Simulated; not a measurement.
# Ni2S2, r2SCAN: a self-consistent calculation at fixed positions

Program: an electronic-structure code (development build), plane waves with its own PAW datasets. The cell is a known structure type with other elements put in, at an estimated volume. It was generated, and needn't be a real material.

## Input

Lengths are in Å, energies in eV and positions fractional. Keys for the starting density, mixing and convergence are left out.

```yaml
crystal:
  lattice:
    - [4.97985923, 2.48992961, 2.48992961]
    - [2.48992961, 4.97985923, 2.48992961]
    - [2.48992961, 2.48992961, 4.97985923]
  atoms:
    - { symbol: Ni, position: [0.0, 0.0, 0.0], spin: 2.0 }
    - { symbol: Ni, position: [0.5, 0.5, 0.5], spin: -2.0 }
    - { symbol: S, position: [0.25, 0.25, 0.25] }
    - { symbol: S, position: [0.75, 0.75, 0.75] }
kpoints:
  mp_grid: { grid: [6, 6, 6], shift: [0.5, 0.5, 0.5] }
magnetization:
  spin_polarized: true
scf:
  occupations: { method: fermi_dirac }
hamiltonian:
  pseudopotentials: { kind: paw }
  xc: r2scan
basis:
  ecutwfc: 500
```

## Result

- Free energy: -13503.8396 eV per cell, -3375.9599 eV per atom (its zero depends on the PAW datasets)
- Energy extrapolated to zero smearing: -13503.8369 eV per cell
- Valence electrons: 48
- k-points at the start of the run: 28
- Spin: collinear
- Total spin moment of the cell: about 0.0 μB

Electrons near each atom are the smooth valence density's integral over a sphere (radii in Å: Ni 1.38, S 1.32). The spheres may overlap, only waves up to 11 Å⁻¹ are summed, and the values aren't ionic charges. The spin moments are the program's own, from other spheres that don't overlap.

| Atom | Electrons | Spin moment, μB |
|---|---|---|
| Ni 1 | 17.33 | 1.33 |
| Ni 2 | 17.33 | -1.33 |
| S 3 | 5.43 | 0.00 |
| S 4 | 5.43 | 0.00 |

Long-wave Fourier components of the smooth valence density, as the integral over the cell of the density times exp(-iG·r), in electrons:

| h k l | d, Å | Re | Im |
|---|---|---|---|
| 1 1 0 | 2.875 | 21.6 | 0.00 |
| 0 1 1 | 2.875 | 21.6 | 0.00 |
| 1 0 1 | 2.875 | 21.6 | 0.00 |
| 2 2 2 | 2.875 | 21.6 | 0.00 |
| 2 1 1 | 2.490 | 27.9 | 0.00 |
| 1 1 2 | 2.490 | 27.9 | 0.00 |
| 1 2 1 | 2.490 | 27.9 | 0.00 |
| 0 1 -1 | 1.761 | 19.5 | 0.00 |
| 1 0 -1 | 1.761 | 19.5 | 0.00 |
| 1 -1 0 | 1.761 | 19.5 | 0.00 |
| 3 2 3 | 1.761 | 19.5 | 0.00 |
| 3 3 2 | 1.761 | 19.5 | 0.00 |
| 2 3 3 | 1.761 | 19.5 | 0.00 |
| 0 0 2 | 1.502 | 15.9 | 0.00 |

This state isn't known to be the ground state.
